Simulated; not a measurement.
# Cd2Pd4O8, a composed functional: a self-consistent calculation at fixed positions

Program: an electronic-structure code (development build), plane waves with its own PAW datasets. The cell is a known structure type with other elements put in, at an estimated volume. It was generated, and needn't be a real material.

## Input

Lengths are in Å, energies in eV and positions fractional. Keys for the starting density, mixing and convergence are left out.

```yaml
crystal:
  lattice:
    - [6.008202, 0.0, 0.0]
    - [-2.78588, 5.909308, 0.0]
    - [-1.757351, -1.581676, 4.91299]
  atoms:
    - { symbol: Cd, position: [0.75, 0.8609, 0.143] }
    - { symbol: Cd, position: [0.25, 0.1391, 0.857] }
    - { symbol: Pd, position: [0.0, 0.5, 0.5] }
    - { symbol: Pd, position: [0.5, 0.0, 0.5] }
    - { symbol: Pd, position: [0.0, 0.5, 0.0] }
    - { symbol: Pd, position: [0.5, 0.5, 0.5] }
    - { symbol: O, position: [0.598, 0.282, 0.35] }
    - { symbol: O, position: [0.402, 0.718, 0.65] }
    - { symbol: O, position: [0.336, 0.5, 0.12] }
    - { symbol: O, position: [0.664, 0.5, 0.88] }
    - { symbol: O, position: [0.163, 0.85, 0.176] }
    - { symbol: O, position: [0.837, 0.15, 0.824] }
    - { symbol: O, position: [0.127, 0.274, 0.481] }
    - { symbol: O, position: [0.873, 0.726, 0.519] }
kpoints:
  mp_grid: { grid: [4, 3, 4], shift: [0.0, 0.0, 0.5] }
magnetization:
  spin_polarized: false
scf:
  occupations: { method: fermi_dirac }
  lower_state_search: "off"
hamiltonian:
  pseudopotentials: { kind: paw }
  xc: { exchange: r2scan, correlation: pbesol }
basis:
  ecutwfc: 500
```

## Result

- Free energy: -49078.5287 eV per cell, -3505.6092 eV per atom (its zero depends on the PAW datasets)
- Energy extrapolated to zero smearing: -49078.4482 eV per cell
- Valence electrons: 160
- k-points at the start of the run: 24
- Spin: not polarised

Electrons near each atom are the smooth valence density's integral over a sphere (radii in Å: Cd 1.40, Pd 1.40, O 0.95). The spheres may overlap, only waves up to 11 Å⁻¹ are summed, and the values aren't ionic charges.

| Atom | Electrons |
|---|---|
| Cd 1 | 18.43 |
| Cd 2 | 18.43 |
| Pd 3 | 17.80 |
| Pd 4 | 17.69 |
| Pd 5 | 17.83 |
| Pd 6 | 17.98 |
| O 7 | 5.72 |
| O 8 | 5.72 |
| O 9 | 5.71 |
| O 10 | 5.71 |
| O 11 | 5.65 |
| O 12 | 5.65 |
| O 13 | 5.66 |
| O 14 | 5.66 |

Long-wave Fourier components of the smooth valence density, as its integral over the cell times exp(-iG·r), in electrons:

| h k l | d, Å | Re | Im |
|---|---|---|---|
| 0 1 0 | 5.625 | -17.1 | 0.00 |
| 1 -1 0 | 5.209 | -0.57 | 0.00 |
| 1 0 0 | 4.936 | -1.10 | 0.00 |
| 0 0 1 | 4.913 | -13.2 | 0.00 |
| 1 0 -1 | 4.566 | 9.82 | 0.00 |
| 0 1 -1 | 4.434 | -6.90 | 0.00 |
| 1 -1 -1 | 3.894 | 6.65 | 0.00 |
| 1 -1 1 | 3.322 | 18.3 | 0.00 |
| 1 1 -1 | 3.276 | -25.5 | 0.00 |
| 0 1 1 | 3.241 | 24.4 | 0.00 |
| 1 -2 0 | 3.230 | 14.8 | 0.00 |
| 1 1 0 | 3.037 | -31.3 | 0.00 |
| 1 0 1 | 2.924 | 31.5 | 0.00 |
| 2 -1 -1 | 2.902 | -37.4 | 0.00 |

This state isn't known to be the ground state.
